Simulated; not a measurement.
# Bi2YIO4Ga, LDA: a self-consistent calculation at fixed positions

Program: an electronic-structure code (development build), plane waves with its own PAW datasets. The cell is a crystal's, with a point defect. It was generated, and needn't be a real material.

## Input

Lengths are in Å, energies in eV and positions fractional. Keys for the starting density, mixing and convergence are left out.

```yaml
crystal:
  lattice:
    - [4.076688, -0.042852, -0.038513]
    - [-0.042852, 4.131896, 0.00478]
    - [-0.094384, 0.011715, 9.971823]
  atoms:
    - { symbol: Bi, position: [0.527021, 0.48476, 0.733407] }
    - { symbol: Bi, position: [0.501383, 0.502389, 0.254304] }
    - { symbol: "Y", position: [0.990153, 0.948613, 0.998462] }
    - { symbol: I, position: [0.986842, 0.981099, 0.505745] }
    - { symbol: O, position: [0.549013, 0.016259, 0.851103] }
    - { symbol: O, position: [0.020539, 0.513439, 0.860155] }
    - { symbol: O, position: [0.493837, 0.987161, 0.145471] }
    - { symbol: O, position: [0.012447, 0.536507, 0.137017] }
    - { symbol: Ga, position: [0.82585, 0.972122, 0.285057] }
kpoints:
  mp_grid: { grid: [5, 4, 2], shift: [0.5, 0.5, 0.5] }
magnetization:
  spin_polarized: false
scf:
  occupations: { method: fermi_dirac }
  lower_state_search: "off"
hamiltonian:
  pseudopotentials: { kind: paw }
  xc: lda
basis:
  ecutwfc: 420
```

## Result

- Free energy: -41200.0966 eV per cell, -4577.7885 eV per atom (its zero depends on the PAW datasets)
- Energy extrapolated to zero smearing: -41200.0516 eV per cell
- Valence electrons: 95
- k-points at the start of the run: 20
- Spin: not polarised

Electrons near each atom are the smooth valence density's integral over a sphere (radii in Å: Bi 1.40, Y 1.40, I 1.40, O 0.95, Ga 1.40). The spheres may overlap, only waves up to 11 Å⁻¹ are summed, and the values aren't ionic charges.

| Atom | Electrons |
|---|---|
| Bi 1 | 12.58 |
| Bi 2 | 13.00 |
| Y 3 | 8.89 |
| I 4 | 15.23 |
| O 5 | 5.56 |
| O 6 | 5.55 |
| O 7 | 5.67 |
| O 8 | 5.60 |
| Ga 9 | 12.89 |

Long-wave Fourier components of the smooth valence density, as its integral over the cell times exp(-iG·r), in electrons:

| h k l | d, Å | Re | Im |
|---|---|---|---|
| 0 0 1 | 9.970 | 4.13 | -11.4 |
| 0 0 2 | 4.985 | -15.8 | 2.20 |
| 0 1 0 | 4.131 | 9.20 | 6.24 |
| 1 0 0 | 4.075 | 4.35 | 12.8 |
| 0 1 1 | 3.819 | -2.95 | -7.83 |
| 0 1 -1 | 3.814 | -10.9 | 10.5 |
| 1 0 -1 | 3.798 | -10.6 | 1.00 |
| 1 0 1 | 3.748 | 1.51 | -6.24 |
| 0 0 3 | 3.324 | -12.8 | 8.88 |
| 1 0 -2 | 3.185 | 34.1 | -10.6 |
| 0 1 2 | 3.184 | 23.6 | 6.46 |
| 0 1 -2 | 3.178 | 22.2 | -2.42 |
| 1 0 2 | 3.127 | 24.5 | -5.27 |
| 1 -1 0 | 2.932 | 17.8 | 4.12 |

This state isn't known to be the ground state.
